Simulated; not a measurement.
# Sm2Ni4Sn4, PBE: a self-consistent calculation at fixed positions

Program: an electronic-structure code (development build), plane waves with its own PAW datasets. The cell is strained, with displaced atoms. It was generated, and needn't be a real material.

## Input

Lengths are in Å, energies in eV and positions fractional. Keys for the starting density, mixing and convergence are left out.

```yaml
crystal:
  lattice:
    - [-2.1387, 2.135325, 4.905062]
    - [4.277981, -0.001924, 0.00109]
    - [2.134853, 6.407382, -4.907348]
  atoms:
    - { symbol: Sm, position: [0.984224, 0.000787, 0.985876] }
    - { symbol: Sm, position: [0.508907, 0.00408, 0.510581] }
    - { symbol: Ni, position: [0.138126, 0.231725, 0.632715] }
    - { symbol: Ni, position: [0.635513, 0.243901, 0.126941] }
    - { symbol: Ni, position: [0.399239, 0.750816, 0.884643] }
    - { symbol: Ni, position: [0.872617, 0.747433, 0.372718] }
    - { symbol: Sn, position: [0.05637, 0.389407, 0.304109] }
    - { symbol: Sn, position: [0.553443, 0.390893, 0.809322] }
    - { symbol: Sn, position: [0.439197, 0.630524, 0.16343] }
    - { symbol: Sn, position: [0.953953, 0.644986, 0.685625] }
kpoints:
  mp_grid: { grid: [4, 5, 3], shift: [0.5, 0.0, 0.5] }
magnetization:
  spin_polarized: false
scf:
  occupations: { method: fermi_dirac }
  lower_state_search: "off"
hamiltonian:
  pseudopotentials: { kind: paw }
  xc: pbe
basis:
  ecutwfc: 420
```

## Result

- Free energy: -63938.1958 eV per cell, -6393.8196 eV per atom (its zero depends on the PAW datasets)
- Energy extrapolated to zero smearing: -63937.3419 eV per cell
- Valence electrons: 160
- k-points at the start of the run: 30
- Spin: not polarised

Electrons near each atom are the smooth valence density's integral over a sphere (radii in Å: Sm 1.40, Ni 1.38, Sn 1.40). The spheres may overlap, only waves up to 11 Å⁻¹ are summed, and the values aren't ionic charges.

| Atom | Electrons |
|---|---|
| Sm 1 | 13.75 |
| Sm 2 | 13.71 |
| Ni 3 | 17.98 |
| Ni 4 | 17.96 |
| Ni 5 | 18.14 |
| Ni 6 | 17.83 |
| Sn 7 | 12.71 |
| Sn 8 | 12.83 |
| Sn 9 | 12.83 |
| Sn 10 | 12.77 |

Long-wave Fourier components of the smooth valence density, as its integral over the cell times exp(-iG·r), in electrons:

| h k l | d, Å | Re | Im |
|---|---|---|---|
| 0 0 1 | 7.834 | 3.30 | 2.40 |
| 1 0 0 | 5.192 | -1.74 | 2.65 |
| 1 0 -1 | 4.906 | -43.1 | 3.36 |
| 0 1 0 | 3.922 | -4.48 | 2.25 |
| 1 -1 -1 | 3.921 | -6.19 | 0.08 |
| 0 0 2 | 3.917 | -5.64 | -2.57 |
| 1 0 1 | 3.916 | -5.42 | -0.70 |
| 1 -1 0 | 3.755 | 2.67 | 1.87 |
| 0 1 1 | 3.753 | -1.84 | 3.99 |
| 1 0 -2 | 3.567 | -1.68 | -1.50 |
| 0 1 -1 | 3.304 | -1.80 | -1.76 |
| 1 -1 -2 | 3.301 | -0.66 | 0.15 |
| 1 -1 1 | 3.024 | -4.44 | 13.1 |
| 0 1 2 | 3.021 | -5.14 | 1.77 |

This state isn't known to be the ground state.
